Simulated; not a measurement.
# Co2As2Pt2, a composed functional: a self-consistent calculation at fixed positions

Program: an electronic-structure code (development build), plane waves with its own PAW datasets. The cell is a known structure type with other elements put in, at an estimated volume. It was generated, and needn't be a real material.

## Input

Lengths are in Å, energies in eV and positions fractional. Keys for the starting density, mixing and convergence are left out.

```yaml
crystal:
  lattice:
    - [4.534701, 0.0, 0.0]
    - [0.0, 5.450203, 0.0]
    - [-0.011587, 0.0, 3.318553]
  atoms:
    - { symbol: Co, position: [0.24824, 0.0, 0.2448] }
    - { symbol: Co, position: [0.75176, 0.5, 0.7552] }
    - { symbol: As, position: [0.04766, 0.37149, 0.25547] }
    - { symbol: As, position: [0.95234, 0.87149, 0.74453] }
    - { symbol: Pt, position: [0.44104, 0.62236, 0.24239] }
    - { symbol: Pt, position: [0.55896, 0.12236, 0.75761] }
kpoints:
  mp_grid: { grid: [3, 2, 4], shift: [0, 0, 0] }
magnetization:
  spin_polarized: false
scf:
  occupations: { method: fermi_dirac }
hamiltonian:
  pseudopotentials: { kind: paw }
  xc:
    exchange: pbe
    correlation: pbe
    exx: { coeff: 0.144, omega: 0.319 }
basis:
  ecutwfc: 420
```

## Result

The hybrid ran on the mesh above. Its free energy and density were then corrected to a 4×4×5 mesh, by adding the change that a PBE run showed between the two meshes.

- Free energy: -45009.0815 eV per cell, -7501.5136 eV per atom (its zero depends on the PAW datasets)
- Valence electrons: 100
- k-points at the start of the run: 14
- Spin: not polarised

Electrons near each atom are the smooth valence density's integral over a sphere (radii in Å: Co 1.39, As 1.40, Pt 1.40). The spheres may overlap, only waves up to 11 Å⁻¹ are summed, and the values aren't ionic charges.

| Atom | Electrons |
|---|---|
| Co 1 | 18.06 |
| Co 2 | 18.06 |
| As 3 | 14.74 |
| As 4 | 14.74 |
| Pt 5 | 17.48 |
| Pt 6 | 17.48 |

Long-wave Fourier components of the smooth valence density, as its integral over the cell times exp(-iG·r), in electrons:

| h k l | d, Å | Re | Im |
|---|---|---|---|
| 1 0 0 | 4.535 | -2.65 | 0.00 |
| 1 1 0 | 3.486 | 1.52 | -16.3 |
| 1 -1 0 | 3.486 | -1.52 | -16.3 |
| 0 0 1 | 3.319 | 1.27 | 0.00 |
| 0 1 1 | 2.834 | 0.33 | 3.51 |
| 0 1 -1 | 2.834 | -0.33 | -3.51 |
| 0 2 0 | 2.725 | 24.0 | -1.02 |
| 1 0 -1 | 2.683 | 34.9 | 0.00 |
| 1 0 1 | 2.674 | -37.7 | 0.00 |
| 1 1 -1 | 2.407 | 23.0 | -0.16 |
| 1 -1 -1 | 2.407 | -23.0 | -0.16 |
| 1 1 1 | 2.400 | -22.3 | -1.08 |
| 1 -1 1 | 2.400 | 22.3 | -1.08 |
| 1 2 0 | 2.336 | -0.96 | 31.1 |

This state isn't known to be the ground state.
